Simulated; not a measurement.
# Bi2Te2S, r2SCANh: a self-consistent calculation at fixed positions

Program: an electronic-structure code (development build), plane waves with its own PAW datasets. The cell matches entry 1011150 of the Crystallography Open Database, at 1.004 times its volume per atom.

## Input

Lengths are in Å, energies in eV and positions fractional. Keys for the starting density, mixing and convergence are left out.

```yaml
crystal:
  lattice:
    - [0.905021, -4.226944, 0.0]
    - [0.905021, -2.016585, -3.7149]
    - [9.418569, 4.226944, 0.0]
  atoms:
    - { symbol: Bi, position: [0.784, 0.608, 0.176] }
    - { symbol: Bi, position: [0.216, 0.392, 0.824] }
    - { symbol: Te, position: [0.576, 0.212, 0.364] }
    - { symbol: Te, position: [0.424, 0.788, 0.636] }
    - { symbol: S, position: [0.0, 0.0, 0.0] }
kpoints:
  mp_grid: { grid: [3, 3, 1], shift: [0, 0, 0] }
magnetization:
  spin_polarized: false
scf:
  occupations: { method: fermi_dirac, width: 0.066 }
hamiltonian:
  pseudopotentials: { kind: paw }
  xc: r2scanh
basis:
  ecutwfc: 500
```

## Result

The hybrid ran on the mesh above. Its free energy and density were then corrected to a 5×5×2 mesh, by adding the change that an r2SCAN run showed between the two meshes.

- Free energy: -39716.8025 eV per cell, -7943.3605 eV per atom (its zero depends on the PAW datasets)
- Valence electrons: 68
- k-points at the start of the run: 4
- Spin: not polarised

Electrons near each atom are the smooth valence density's integral over a sphere (radii in Å: Bi 1.40, Te 1.40, S 1.32). The spheres may overlap, only waves up to 11 Å⁻¹ are summed, and the values aren't ionic charges.

| Atom | Electrons |
|---|---|
| Bi 1 | 12.59 |
| Bi 2 | 12.59 |
| Te 3 | 14.02 |
| Te 4 | 14.02 |
| S 5 | 5.21 |

Long-wave Fourier components of the smooth valence density, as its integral over the cell times exp(-iG·r), in electrons:

| h k l | d, Å | Re | Im |
|---|---|---|---|
| 0 0 1 | 10.017 | -1.77 | 0.00 |
| 0 0 2 | 5.009 | -12.7 | 0.00 |
| 0 1 0 | 3.715 | -6.03 | 0.00 |
| 1 0 -1 | 3.715 | -6.03 | 0.00 |
| 1 1 0 | 3.715 | -6.03 | 0.00 |
| 1 0 0 | 3.633 | -11.9 | 0.00 |
| 1 1 -1 | 3.633 | -11.9 | 0.00 |
| 0 1 1 | 3.633 | -11.9 | 0.00 |
| 1 1 1 | 3.351 | -0.83 | 0.00 |
| 0 1 -1 | 3.351 | -0.83 | 0.00 |
| 1 0 -2 | 3.351 | -0.83 | 0.00 |
| 0 0 3 | 3.339 | 3.23 | 0.00 |
| 1 0 1 | 3.178 | 37.3 | 0.00 |
| 1 1 -2 | 3.178 | 37.3 | 0.00 |

This state isn't known to be the ground state.
